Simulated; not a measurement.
# NiAs, PBE +U: a self-consistent calculation at fixed positions

Program: an electronic-structure code (development build), plane waves with its own PAW datasets. The cell is a known structure type with other elements put in, at an estimated volume. It was generated, and needn't be a real material.

## Input

Lengths are in Å, energies in eV and positions fractional. Keys for the starting density, mixing and convergence are left out.

```yaml
crystal:
  lattice:
    - [0.0, 2.57016258, 2.57016258]
    - [2.57016258, 0.0, 2.57016258]
    - [2.57016258, 2.57016258, 0.0]
  atoms:
    - { symbol: Ni, position: [0.0, 0.0, 0.0], spin: 3.0 }
    - { symbol: As, position: [0.5, 0.5, 0.5] }
kpoints:
  mp_grid: { grid: [6, 6, 6], shift: [0.0, 0.0, 0.0] }
magnetization:
  spin_polarized: true
scf:
  occupations: { method: fermi_dirac, width: 0.0688 }
hamiltonian:
  pseudopotentials: { kind: paw }
  xc: pbe
  hubbard:
    projectors: all-electron-ortho-atomic
    sites: [{ species: Ni, l: d, u_eff: 4.28 }]
basis:
  ecutwfc: 420
```

## Result

- Free energy: -10693.8541 eV per cell, -5346.9271 eV per atom (its zero depends on the PAW datasets)
- Energy extrapolated to zero smearing: -10693.8465 eV per cell
- Valence electrons: 33
- k-points at the start of the run: 112 (the crystal's symmetry wasn't imposed)
- Spin: collinear
- Total spin moment of the cell: about 0.5 μB

Electrons near each atom are the smooth valence density's integral over a sphere (radii in Å: Ni 1.38, As 1.40). The spheres may overlap, only waves up to 11 Å⁻¹ are summed, and the values aren't ionic charges. The spin moments are the program's own, from other spheres that don't overlap.

| Atom | Electrons | Spin moment, μB |
|---|---|---|
| Ni 1 | 17.50 | 0.62 |
| As 2 | 14.00 | -0.10 |

Eigenvalues of the Hubbard occupation matrices (spin up; spin down):

- Ni 1 3d: 0.87 0.92 0.97 0.98 0.98; 0.39 0.80 0.97 0.98 0.98

Long-wave Fourier components of the smooth valence density, as the integral over the cell of the density times exp(-iG·r), in electrons:

| h k l | d, Å | Re | Im |
|---|---|---|---|
| 0 1 0 | 2.968 | 3.62 | 0.00 |
| 1 0 0 | 2.968 | 3.62 | 0.00 |
| 0 0 1 | 2.968 | 3.62 | 0.00 |
| 1 1 1 | 2.968 | 3.62 | 0.00 |
| 0 1 1 | 2.570 | 21.5 | 0.00 |
| 1 0 1 | 2.570 | 21.4 | 0.00 |
| 1 1 0 | 2.570 | 21.4 | 0.00 |
| 1 -1 0 | 1.817 | 16.1 | 0.00 |
| 1 2 1 | 1.817 | 16.1 | 0.00 |
| 2 1 1 | 1.817 | 16.1 | 0.00 |
| 0 1 -1 | 1.817 | 16.1 | 0.00 |
| 1 0 -1 | 1.817 | 16.1 | 0.00 |
| 1 1 2 | 1.817 | 16.1 | 0.00 |
| 0 2 1 | 1.550 | 2.93 | 0.00 |

This state isn't known to be the ground state.
